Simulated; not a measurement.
# ScBi, PBE: a self-consistent calculation at fixed positions

Program: an electronic-structure code (development build), plane waves with its own PAW datasets. The cell is a known structure type with other elements put in, then strained and with its atoms displaced. It was generated, and needn't be a real material.

## Input

Lengths are in Å, energies in eV and positions fractional. Keys for the starting density, mixing and convergence are left out.

```yaml
crystal:
  lattice:
    - [0.002312, 3.013194, 3.106253]
    - [2.978611, 0.024609, 3.083955]
    - [3.006852, 3.019137, -0.003631]
  atoms:
    - { symbol: Sc, position: [0.93659, 0.0586, 0.980509] }
    - { symbol: Bi, position: [0.478416, 0.509813, 0.531652] }
kpoints:
  mp_grid: { grid: [5, 5, 5], shift: [0.0, 0.0, 0.0] }
magnetization:
  spin_polarized: false
scf:
  occupations: { method: gaussian, width: 0.174 }
  lower_state_search: "off"
hamiltonian:
  pseudopotentials: { kind: paw }
  xc: pbe
basis:
  ecutwfc: 420
```

## Result

- Free energy: -14533.5035 eV per cell, -7266.7517 eV per atom (its zero depends on the PAW datasets)
- Energy extrapolated to zero smearing: -14533.5019 eV per cell
- Valence electrons: 26
- k-points at the start of the run: 63
- Spin: not polarised

Electrons near each atom are the smooth valence density's integral over a sphere (radii in Å: Sc 1.40, Bi 1.40). The spheres may overlap, only waves up to 11 Å⁻¹ are summed, and the values aren't ionic charges.

| Atom | Electrons |
|---|---|
| Sc 1 | 9.46 |
| Bi 2 | 13.08 |

Long-wave Fourier components of the smooth valence density, as its integral over the cell times exp(-iG·r), in electrons:

| h k l | d, Å | Re | Im |
|---|---|---|---|
| 0 0 1 | 3.513 | -2.07 | 2.72 |
| 1 1 1 | 3.508 | -2.20 | 2.25 |
| 1 0 0 | 3.503 | -2.66 | 1.51 |
| 0 1 0 | 3.469 | -2.61 | -1.98 |
| 1 1 0 | 3.097 | 14.6 | 0.80 |
| 1 0 1 | 3.004 | 13.3 | 2.61 |
| 0 1 1 | 2.991 | 13.7 | -3.54 |
| 2 1 1 | 2.163 | 8.84 | 2.43 |
| 1 0 -1 | 2.161 | 9.07 | 2.87 |
| 0 1 -1 | 2.150 | 8.85 | -1.46 |
| 1 2 1 | 2.142 | 9.21 | -1.87 |
| 1 1 2 | 2.131 | 8.85 | -0.33 |
| 1 -1 0 | 2.109 | 7.80 | 3.97 |
| 2 1 0 | 1.862 | -0.25 | 0.81 |

This state isn't known to be the ground state.
